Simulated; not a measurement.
# Co4C2, PBE: a self-consistent calculation at fixed positions

Program: an electronic-structure code (development build), plane waves with its own PAW datasets. The cell is strained, with displaced atoms. It was generated, and needn't be a real material.

## Input

Lengths are in Å, energies in eV and positions fractional. Keys for the starting density, mixing and convergence are left out.

```yaml
crystal:
  lattice:
    - [2.920234, -0.016333, -0.001717]
    - [-0.025069, 4.404057, -0.006601]
    - [-0.002591, -0.006489, 4.245581]
  atoms:
    - { symbol: Co, position: [0.013293, 0.363782, 0.255775] }
    - { symbol: Co, position: [0.543934, 0.132254, 0.768196] }
    - { symbol: Co, position: [0.98887, 0.668455, 0.718338] }
    - { symbol: Co, position: [0.502434, 0.866144, 0.212796] }
    - { symbol: C, position: [0.039183, 0.007896, 0.015228] }
    - { symbol: C, position: [0.506308, 0.486531, 0.490511] }
kpoints:
  mp_grid: { grid: [6, 4, 4], shift: [0.5, 0.5, 0.5] }
magnetization:
  spin_polarized: false
scf:
  occupations: { method: gaussian, width: 0.0124 }
  lower_state_search: "off"
hamiltonian:
  pseudopotentials: { kind: paw }
  xc: pbe
total_charge: -1
basis:
  ecutwfc: 420
```

## Result

- Free energy: -20987.3095 eV per cell, -3497.8849 eV per atom (its zero depends on the PAW datasets)
- Energy extrapolated to zero smearing: -20987.3093 eV per cell
- Valence electrons: 77
- k-points at the start of the run: 48
- Spin: not polarised

Electrons near each atom are the smooth valence density's integral over a sphere (radii in Å: Co 1.39, C 1.06). The spheres may overlap, only waves up to 11 Å⁻¹ are summed, and the values aren't ionic charges.

| Atom | Electrons |
|---|---|
| Co 1 | 17.98 |
| Co 2 | 17.86 |
| Co 3 | 17.72 |
| Co 4 | 18.09 |
| C 5 | 4.56 |
| C 6 | 4.28 |

Long-wave Fourier components of the smooth valence density, as its integral over the cell times exp(-iG·r), in electrons:

| h k l | d, Å | Re | Im |
|---|---|---|---|
| 0 1 0 | 4.404 | 2.87 | 1.39 |
| 0 0 1 | 4.246 | 1.62 | -0.43 |
| 0 1 -1 | 3.061 | 11.2 | -3.04 |
| 0 1 1 | 3.052 | 7.26 | 1.77 |
| 1 0 0 | 2.920 | 0.33 | 2.95 |
| 1 -1 0 | 2.446 | -24.7 | 0.90 |
| 1 1 0 | 2.421 | -23.1 | 2.84 |
| 1 0 -1 | 2.407 | 1.63 | -0.15 |
| 1 0 1 | 2.405 | -7.56 | -0.33 |
| 0 2 0 | 2.202 | -5.85 | 1.49 |
| 0 0 2 | 2.123 | -35.4 | -5.54 |
| 1 -1 1 | 2.120 | 28.2 | 1.98 |
| 1 -1 -1 | 2.119 | -31.1 | 3.13 |
| 1 1 -1 | 2.106 | 30.5 | -6.27 |

This state isn't known to be the ground state.
